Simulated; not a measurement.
# Ni2S2Tl, r2SCAN: a self-consistent calculation at fixed positions

Program: an electronic-structure code (development build), plane waves with its own PAW datasets. The cell is strained, with displaced atoms. It was generated, and needn't be a real material.

## Input

Lengths are in Å, energies in eV and positions fractional. Keys for the starting density, mixing and convergence are left out.

```yaml
crystal:
  lattice:
    - [-0.027907, 3.585166, -0.046072]
    - [3.579407, -0.027907, -0.043964]
    - [1.849777, 1.856206, -6.400021]
  atoms:
    - { symbol: Ni, position: [0.758061, 0.220848, 0.51539] }
    - { symbol: Ni, position: [0.258964, 0.763328, 0.484733] }
    - { symbol: S, position: [0.365349, 0.333219, 0.290849] }
    - { symbol: S, position: [0.650143, 0.623878, 0.725054] }
    - { symbol: Tl, position: [0.01703, 0.990123, 0.98692] }
kpoints:
  mp_grid: { grid: [5, 5, 3], shift: [0.5, 0.5, 0.0] }
magnetization:
  spin_polarized: false
scf:
  occupations: { method: fermi_dirac, width: 0.0349 }
  lower_state_search: "off"
hamiltonian:
  pseudopotentials: { kind: paw }
  xc: r2scan
basis:
  ecutwfc: 500
```

## Result

- Free energy: -24962.2092 eV per cell, -4992.4418 eV per atom (its zero depends on the PAW datasets)
- Energy extrapolated to zero smearing: -24962.1949 eV per cell
- Valence electrons: 61
- k-points at the start of the run: 38
- Spin: not polarised

Electrons near each atom are the smooth valence density's integral over a sphere (radii in Å: Ni 1.38, S 1.32, Tl 1.40). The spheres may overlap, only waves up to 11 Å⁻¹ are summed, and the values aren't ionic charges.

| Atom | Electrons |
|---|---|
| Ni 1 | 18.11 |
| Ni 2 | 18.17 |
| S 3 | 5.63 |
| S 4 | 5.55 |
| Tl 5 | 11.23 |

Long-wave Fourier components of the smooth valence density, as its integral over the cell times exp(-iG·r), in electrons:

| h k l | d, Å | Re | Im |
|---|---|---|---|
| 0 0 1 | 6.352 | -24.4 | 1.02 |
| 1 0 1 | 3.472 | 1.15 | 0.34 |
| 0 1 1 | 3.466 | 2.57 | 0.72 |
| 1 0 0 | 3.427 | 3.77 | -0.63 |
| 0 1 0 | 3.423 | 7.83 | 0.17 |
| 0 0 2 | 3.176 | 29.5 | 1.71 |
| 1 0 2 | 2.771 | 15.2 | -0.50 |
| 0 1 2 | 2.766 | 8.52 | 1.46 |
| 1 0 -1 | 2.702 | 12.4 | -1.28 |
| 0 1 -1 | 2.701 | 3.94 | 0.30 |
| 1 -1 0 | 2.553 | -15.3 | 0.89 |
| 1 1 1 | 2.512 | -15.5 | 0.45 |
| 1 -1 1 | 2.369 | 27.6 | -2.68 |
| 1 -1 -1 | 2.368 | 28.2 | -3.64 |

This state isn't known to be the ground state.
